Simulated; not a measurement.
# Ge4Ag2Fe4, PBEsol: a self-consistent calculation at fixed positions

Program: an electronic-structure code (development build), plane waves with its own PAW datasets. The cell is a known structure type with other elements put in, at an estimated volume. It was generated, and needn't be a real material.

## Input

Lengths are in Å, energies in eV and positions fractional. Keys for the starting density, mixing and convergence are left out.

```yaml
crystal:
  lattice:
    - [5.168688, 0.0, 0.0]
    - [0.0, 4.122075, 0.0]
    - [0.0, 0.0, 7.0366]
  atoms:
    - { symbol: Ge, position: [0.25, 0.5, 0.803] }
    - { symbol: Ge, position: [0.75, 0.5, 0.197] }
    - { symbol: Ag, position: [0.0, 0.0, 0.0] }
    - { symbol: Ag, position: [0.5, 0.0, 0.0] }
    - { symbol: Fe, position: [0.25, 0.5, 0.154] }
    - { symbol: Fe, position: [0.75, 0.5, 0.846] }
    - { symbol: Fe, position: [0.0, 0.5, 0.5] }
    - { symbol: Fe, position: [0.5, 0.5, 0.5] }
    - { symbol: Ge, position: [0.25, 0.0, 0.374] }
    - { symbol: Ge, position: [0.75, 0.0, 0.626] }
kpoints:
  mp_grid: { grid: [4, 5, 3], shift: [0.5, 0.5, 0.0] }
magnetization:
  spin_polarized: false
scf:
  occupations: { method: fermi_dirac }
  lower_state_search: "off"
hamiltonian:
  pseudopotentials: { kind: paw }
  xc: pbesol
basis:
  ecutwfc: 420
```

## Result

- Free energy: -49853.0335 eV per cell, -4985.3034 eV per atom (its zero depends on the PAW datasets)
- Energy extrapolated to zero smearing: -49852.8445 eV per cell
- Valence electrons: 158
- k-points at the start of the run: 12
- Spin: not polarised

Electrons near each atom are the smooth valence density's integral over a sphere (radii in Å: Ge 1.40, Ag 1.40, Fe 1.40). The spheres may overlap, only waves up to 11 Å⁻¹ are summed, and the values aren't ionic charges.

| Atom | Electrons |
|---|---|
| Ge 1 | 13.03 |
| Ge 2 | 13.03 |
| Ag 3 | 18.36 |
| Ag 4 | 18.36 |
| Fe 5 | 15.89 |
| Fe 6 | 15.89 |
| Fe 7 | 15.86 |
| Fe 8 | 15.86 |
| Ge 9 | 12.93 |
| Ge 10 | 12.93 |

Long-wave Fourier components of the smooth valence density, as its integral over the cell times exp(-iG·r), in electrons:

| h k l | d, Å | Re | Im |
|---|---|---|---|
| 0 0 1 | 7.037 | 12.3 | 0.00 |
| 1 0 1 | 4.166 | -16.7 | 0.00 |
| 1 0 -1 | 4.166 | 16.7 | 0.00 |
| 0 1 0 | 4.122 | -22.9 | 0.00 |
| 0 1 1 | 3.557 | 17.2 | 0.00 |
| 0 1 -1 | 3.557 | 17.2 | 0.00 |
| 0 0 2 | 3.518 | 27.2 | 0.00 |
| 1 1 1 | 2.930 | -12.9 | 0.00 |
| 1 1 -1 | 2.930 | 12.9 | 0.00 |
| 1 -1 1 | 2.930 | -12.9 | 0.00 |
| 1 -1 -1 | 2.930 | 12.9 | 0.00 |
| 1 0 2 | 2.908 | 9.48 | 0.00 |
| 1 0 -2 | 2.908 | -9.48 | 0.00 |
| 0 1 2 | 2.676 | 23.2 | 0.00 |

This state isn't known to be the ground state.
